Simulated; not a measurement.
# Na2C4Ag2N4, revPBE with spin-orbit coupling: a self-consistent calculation at fixed positions

Program: an electronic-structure code (development build), plane waves with its own PAW datasets. The cell is strained, with displaced atoms. It was generated, and needn't be a real material.

## Input

Lengths are in Å, energies in eV and positions fractional. Keys for the starting density, mixing and convergence are left out.

```yaml
crystal:
  lattice:
    - [0.030233, 3.810412, 0.070013]
    - [3.320227, -1.878428, -0.016225]
    - [0.530731, -0.322077, -16.977355]
  atoms:
    - { symbol: Na, position: [0.968374, 0.004809, 0.252368] }
    - { symbol: Na, position: [0.03061, 0.989045, 0.749307] }
    - { symbol: C, position: [0.799251, 0.389705, 0.892597] }
    - { symbol: C, position: [0.405877, 0.604702, 0.60655] }
    - { symbol: C, position: [0.19925, 0.622503, 0.107324] }
    - { symbol: C, position: [0.575901, 0.381092, 0.390953] }
    - { symbol: Ag, position: [0.483593, 0.50238, 0.498101] }
    - { symbol: Ag, position: [0.008464, 0.503847, 0.000152] }
    - { symbol: "N", position: [0.69204, 0.312441, 0.828425] }
    - { symbol: "N", position: [0.371934, 0.67399, 0.672878] }
    - { symbol: "N", position: [0.319185, 0.694728, 0.171389] }
    - { symbol: "N", position: [0.630383, 0.328898, 0.329183] }
kpoints:
  mp_grid: { grid: [5, 5, 1], shift: [0.5, 0.5, 0.0] }
magnetization:
  noncollinear: true
  spin_orbit: true
scf:
  occupations: { method: fermi_dirac, width: 0.053 }
hamiltonian:
  pseudopotentials: { kind: paw_fr }
  xc: revpbe
basis:
  ecutwfc: 420
```

## Result

- Free energy: -20721.7671 eV per cell, -1726.8139 eV per atom (its zero depends on the PAW datasets)
- Energy extrapolated to zero smearing: -20721.7671 eV per cell
- Valence electrons: 92
- k-points at the start of the run: 13
- Spin: spinor wavefunctions, with every site's spin moment under 0.01 μB

Electrons near each atom are the smooth valence density's integral over a sphere (radii in Å: Na 1.40, C 1.06, Ag 1.40, N 1.02). The spheres may overlap, only waves up to 11 Å⁻¹ are summed, and the values aren't ionic charges.

| Atom | Electrons |
|---|---|
| Na 1 | 8.22 |
| Na 2 | 8.22 |
| C 3 | 4.75 |
| C 4 | 4.56 |
| C 5 | 4.74 |
| C 6 | 4.84 |
| Ag 7 | 18.37 |
| Ag 8 | 18.46 |
| N 9 | 5.37 |
| N 10 | 5.26 |
| N 11 | 5.35 |
| N 12 | 5.45 |

Long-wave Fourier components of the smooth valence density, as its integral over the cell times exp(-iG·r), in electrons:

| h k l | d, Å | Re | Im |
|---|---|---|---|
| 0 0 1 | 16.971 | -0.12 | -0.25 |
| 0 0 2 | 8.486 | 11.5 | 0.65 |
| 0 0 3 | 5.657 | 0.49 | -0.78 |
| 0 0 4 | 4.243 | 28.2 | 0.25 |
| 0 0 5 | 3.394 | -0.73 | -0.50 |
| 0 1 0 | 3.334 | -26.9 | 0.82 |
| 1 0 0 | 3.331 | 2.85 | -2.13 |
| 0 1 1 | 3.288 | -0.01 | 0.37 |
| 1 -1 0 | 3.283 | 2.98 | 1.60 |
| 1 0 -1 | 3.281 | 32.1 | 0.41 |
| 1 0 1 | 3.257 | 32.1 | 1.29 |
| 0 1 -1 | 3.255 | 0.61 | 0.49 |
| 1 -1 -1 | 3.251 | -33.0 | -1.03 |
| 1 -1 1 | 3.196 | -31.9 | -1.52 |

This state isn't known to be the ground state.
